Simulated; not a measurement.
# MnS2Na, a composed functional: a self-consistent calculation at fixed positions

Program: an electronic-structure code (development build), plane waves with its own PAW datasets. The cell is a known structure type with other elements put in, at an estimated volume. It was generated, and needn't be a real material.

## Input

Lengths are in Å, energies in eV and positions fractional. Keys for the starting density, mixing and convergence are left out.

```yaml
crystal:
  lattice:
    - [1.680806, 2.911241, 0.0]
    - [-1.680806, 2.911241, 0.0]
    - [0.0, -1.940824, 7.039364]
  atoms:
    - { symbol: Mn, position: [0.0, 0.0, 0.0], spin: 4.5 }
    - { symbol: S, position: [0.61, 0.61, 0.83] }
    - { symbol: Na, position: [0.83, 0.83, 0.49] }
    - { symbol: S, position: [0.4, 0.4, 0.2] }
kpoints:
  mp_grid: { grid: [6, 6, 3], shift: [0, 0, 0] }
magnetization:
  spin_polarized: true
scf:
  occupations: { method: fermi_dirac }
hamiltonian:
  pseudopotentials: { kind: paw }
  xc:
    exchange: hjs_pbesol
    correlation: pbesol
    exx: { coeff: 0.272, omega: 0.28 }
basis:
  ecutwfc: 420
```

## Result

- Free energy: -7141.9410 eV per cell, -1785.4853 eV per atom (its zero depends on the PAW datasets)
- Energy extrapolated to zero smearing: -7141.9195 eV per cell
- Valence electrons: 36
- k-points at the start of the run: 34
- Spin: collinear
- Total spin moment of the cell: about 4.0 μB

Electrons near each atom are the smooth valence density's integral over a sphere (radii in Å: Mn 1.40, S 1.32, Na 1.40). The spheres may overlap, only waves up to 11 Å⁻¹ are summed, and the values aren't ionic charges. The spin moments are the program's own, from other spheres that don't overlap.

| Atom | Electrons | Spin moment, μB |
|---|---|---|
| Mn 1 | 14.74 | 3.70 |
| S 2 | 5.57 | -0.06 |
| Na 3 | 8.28 | 0.03 |
| S 4 | 5.47 | -0.07 |

Long-wave Fourier components of the smooth valence density, as its integral over the cell times exp(-iG·r), in electrons:

| h k l | d, Å | Re | Im |
|---|---|---|---|
| 0 0 1 | 7.039 | 9.67 | -0.94 |
| 0 0 2 | 3.520 | 13.6 | 1.77 |
| 1 0 0 | 2.884 | 9.28 | 5.90 |
| 1 1 -1 | 2.884 | 9.28 | -5.90 |
| 0 1 0 | 2.884 | 9.28 | 5.90 |
| 1 0 -1 | 2.807 | 7.62 | -5.41 |
| 0 1 -1 | 2.807 | 7.62 | -5.41 |
| 1 1 0 | 2.807 | 7.62 | 5.41 |
| 1 0 1 | 2.549 | 3.36 | -5.20 |
| 0 1 1 | 2.549 | 3.36 | -5.20 |
| 1 1 -2 | 2.549 | 3.36 | 5.20 |
| 1 0 -2 | 2.397 | 15.4 | 5.36 |
| 0 1 -2 | 2.397 | 15.4 | 5.36 |
| 1 1 1 | 2.397 | 15.4 | -5.36 |

This state isn't known to be the ground state.
